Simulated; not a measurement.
# Pd, PBE: a self-consistent calculation at fixed positions

Program: an electronic-structure code (development build), plane waves with its own PAW datasets. The system is an isolated atom, molecule or cluster in a periodic box.

## Input

Lengths are in Å, energies in eV and positions fractional. Keys for the starting density, mixing and convergence are left out.

```yaml
crystal:
  lattice:
    - [7.610291, 0.0, 0.0]
    - [0.0, 7.610291, 0.0]
    - [0.0, 0.0, 7.610291]
  atoms:
    - { symbol: Pd, position: [0.5, 0.5, 0.5], spin: 2.0 }
kpoints:
  mp_grid: { grid: [1, 1, 1], shift: [0.0, 0.0, 0.0] }
magnetization:
  spin_polarized: true
scf:
  occupations: { method: gaussian, width: 0.1045 }
hamiltonian:
  pseudopotentials: { kind: paw }
  xc: pbe
basis:
  ecutwfc: 420
```

## Result

- Free energy: -6969.1462 eV per cell, -6969.1462 eV per atom (its zero depends on the PAW datasets)
- Energy extrapolated to zero smearing: -6969.1462 eV per cell
- Valence electrons: 18
- k-points at the start of the run: 1 (the crystal's symmetry wasn't imposed)
- Spin: collinear, with every site's spin moment under 0.01 μB

Electrons near each atom are the smooth valence density's integral over a sphere (radii in Å: Pd 1.40). The spheres may overlap, only waves up to 11 Å⁻¹ are summed, and the values aren't ionic charges.

| Atom | Electrons |
|---|---|
| Pd 1 | 16.99 |

Long-wave Fourier components of the smooth valence density, as its integral over the cell times exp(-iG·r), in electrons:

| h k l | d, Å | Re | Im |
|---|---|---|---|
| 0 0 1 | 7.610 | -16.7 | 0.00 |
| 0 1 0 | 7.610 | -16.7 | 0.00 |
| 1 0 0 | 7.610 | -16.7 | 0.00 |
| 0 1 1 | 5.381 | 15.6 | 0.00 |
| 0 1 -1 | 5.381 | 15.6 | 0.00 |
| 1 0 1 | 5.381 | 15.6 | 0.00 |
| 1 0 -1 | 5.381 | 15.6 | 0.00 |
| 1 1 0 | 5.381 | 15.6 | 0.00 |
| 1 -1 0 | 5.381 | 15.6 | 0.00 |
| 1 1 1 | 4.394 | -14.6 | 0.00 |
| 1 1 -1 | 4.394 | -14.6 | 0.00 |
| 1 -1 1 | 4.394 | -14.6 | 0.00 |
| 1 -1 -1 | 4.394 | -14.6 | 0.00 |
| 0 0 2 | 3.805 | 13.7 | 0.00 |

This state isn't known to be the ground state.
